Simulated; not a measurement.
# BeYb4P2, PBE +U: a self-consistent calculation at fixed positions

Program: an electronic-structure code (development build), plane waves with its own PAW datasets. The cell is a known structure type with other elements put in, at an estimated volume. It was generated, and needn't be a real material.

## Input

Lengths are in Å, energies in eV and positions fractional. Keys for the starting density, mixing and convergence are left out.

```yaml
crystal:
  lattice:
    - [2.5295373, 4.38128683, 0.0]
    - [-2.5295373, 4.38128683, 0.0]
    - [0.0, -2.92085454, 7.65892256]
  atoms:
    - { symbol: Be, position: [0.0, 0.0, 0.0] }
    - { symbol: Yb, position: [0.37615, 0.37615, 0.12845], spin: 1.0 }
    - { symbol: Yb, position: [0.62385, 0.62385, 0.87155], spin: 1.0 }
    - { symbol: P, position: [0.07985, 0.07985, 0.23955] }
    - { symbol: P, position: [0.92015, 0.92015, 0.76045] }
    - { symbol: Yb, position: [0.20833, 0.20833, 0.62499], spin: 1.0 }
    - { symbol: Yb, position: [0.79167, 0.79167, 0.37501], spin: 1.0 }
kpoints:
  mp_grid: { grid: [4, 4, 3], shift: [0.0, 0.0, 0.5] }
magnetization:
  spin_polarized: true
scf:
  occupations: { method: fermi_dirac }
  lower_state_search: "off"
hamiltonian:
  pseudopotentials: { kind: paw }
  xc: pbe
  hubbard:
    projectors: all-electron-ortho-atomic
    sites: [{ species: Yb, l: f, u_eff: 2.74 }]
basis:
  ecutwfc: 420
```

## Result

- Free energy: -56785.9720 eV per cell, -8112.2817 eV per atom (its zero depends on the PAW datasets)
- Energy extrapolated to zero smearing: -56785.8779 eV per cell
- Valence electrons: 108
- k-points at the start of the run: 17
- Spin: collinear, with every site's spin moment under 0.01 μB

Electrons near each atom are the smooth valence density's integral over a sphere (radii in Å: Be 1.31, Yb 1.40, P 1.39). The spheres may overlap, only waves up to 11 Å⁻¹ are summed, and the values aren't ionic charges.

| Atom | Electrons |
|---|---|
| Be 1 | 2.77 |
| Yb 2 | 22.10 |
| Yb 3 | 22.10 |
| P 4 | 4.67 |
| P 5 | 4.67 |
| Yb 6 | 22.07 |
| Yb 7 | 22.07 |

Long-wave Fourier components of the smooth valence density, as its integral over the cell times exp(-iG·r), in electrons:

| h k l | d, Å | Re | Im |
|---|---|---|---|
| 0 0 1 | 7.659 | 1.56 | 0.00 |
| 1 0 0 | 4.304 | -11.1 | 0.00 |
| 0 1 0 | 4.304 | -11.1 | 0.00 |
| 1 1 -1 | 4.304 | -11.1 | 0.00 |
| 1 0 -1 | 4.094 | -28.2 | 0.00 |
| 0 1 -1 | 4.094 | -28.2 | 0.00 |
| 1 1 0 | 4.094 | -28.2 | 0.00 |
| 0 0 2 | 3.829 | -5.96 | 0.00 |
| 1 0 1 | 3.484 | -18.9 | 0.00 |
| 0 1 1 | 3.484 | -18.9 | 0.00 |
| 1 1 -2 | 3.484 | -18.9 | 0.00 |
| 1 0 -2 | 3.171 | 55.1 | 0.00 |
| 0 1 -2 | 3.171 | 55.1 | 0.00 |
| 1 1 1 | 3.171 | 55.1 | 0.00 |

This state isn't known to be the ground state.
